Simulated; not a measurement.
# CH2, r2SCAN: a self-consistent calculation at fixed positions

Program: an electronic-structure code (development build), plane waves with its own PAW datasets. The system is an isolated atom, molecule or cluster in a periodic box.

## Input

Lengths are in Å, energies in eV and positions fractional. Keys for the starting density, mixing and convergence are left out.

```yaml
crystal:
  lattice:
    - [10.283129, 0.0, 0.0]
    - [0.0, 9.367643, 0.0]
    - [0.0, 0.0, 9.541224]
  atoms:
    - { symbol: C, position: [0.477102497, 0.526780544, 0.457718007], spin: 2.0 }
    - { symbol: H, position: [0.574680651, 0.477337444, 0.459164738], spin: 0.0 }
    - { symbol: H, position: [0.425319349, 0.473219456, 0.542281993], spin: 0.0 }
kpoints:
  mp_grid: { grid: [1, 1, 1], shift: [0.0, 0.0, 0.0] }
magnetization:
  spin_polarized: true
scf:
  occupations: { method: gaussian, width: 0.1154 }
hamiltonian:
  pseudopotentials: { kind: paw }
  xc: r2scan
basis:
  ecutwfc: 500
```

## Result

- Free energy: -279.4224 eV per cell, -93.1408 eV per atom (its zero depends on the PAW datasets)
- Energy extrapolated to zero smearing: -279.4224 eV per cell
- Valence electrons: 6
- k-points at the start of the run: 1
- Spin: collinear
- Total spin moment of the cell: about 2.0 μB

Electrons near each atom are the smooth valence density's integral over a sphere (radii in Å: C 1.06, H 0.66). The spheres may overlap, only waves up to 11 Å⁻¹ are summed, and the values aren't ionic charges. The spin moments are the program's own, from other spheres that don't overlap.

| Atom | Electrons | Spin moment, μB |
|---|---|---|
| C 1 | 3.75 | 0.37 |
| H 2 | 0.84 | 0.01 |
| H 3 | 0.86 | 0.01 |

Long-wave Fourier components of the smooth valence density, as its integral over the cell times exp(-iG·r), in electrons:

| h k l | d, Å | Re | Im |
|---|---|---|---|
| 1 0 0 | 10.283 | -5.49 | -0.57 |
| 0 0 1 | 9.541 | -5.47 | -1.03 |
| 0 1 0 | 9.368 | -5.58 | 0.39 |
| 1 0 1 | 6.994 | 5.06 | 1.47 |
| 1 0 -1 | 6.994 | 4.96 | -0.44 |
| 1 1 0 | 6.925 | 5.17 | 0.14 |
| 1 -1 0 | 6.925 | 5.05 | 0.90 |
| 0 1 1 | 6.684 | 5.23 | 0.60 |
| 0 1 -1 | 6.684 | 4.96 | -1.30 |
| 1 1 1 | 5.604 | -4.91 | -1.06 |
| 1 1 -1 | 5.604 | -4.54 | 0.80 |
| 1 -1 1 | 5.604 | -4.54 | -1.67 |
| 1 -1 -1 | 5.604 | -4.69 | 0.03 |
| 2 0 0 | 5.142 | 4.19 | 0.94 |

This state isn't known to be the ground state.
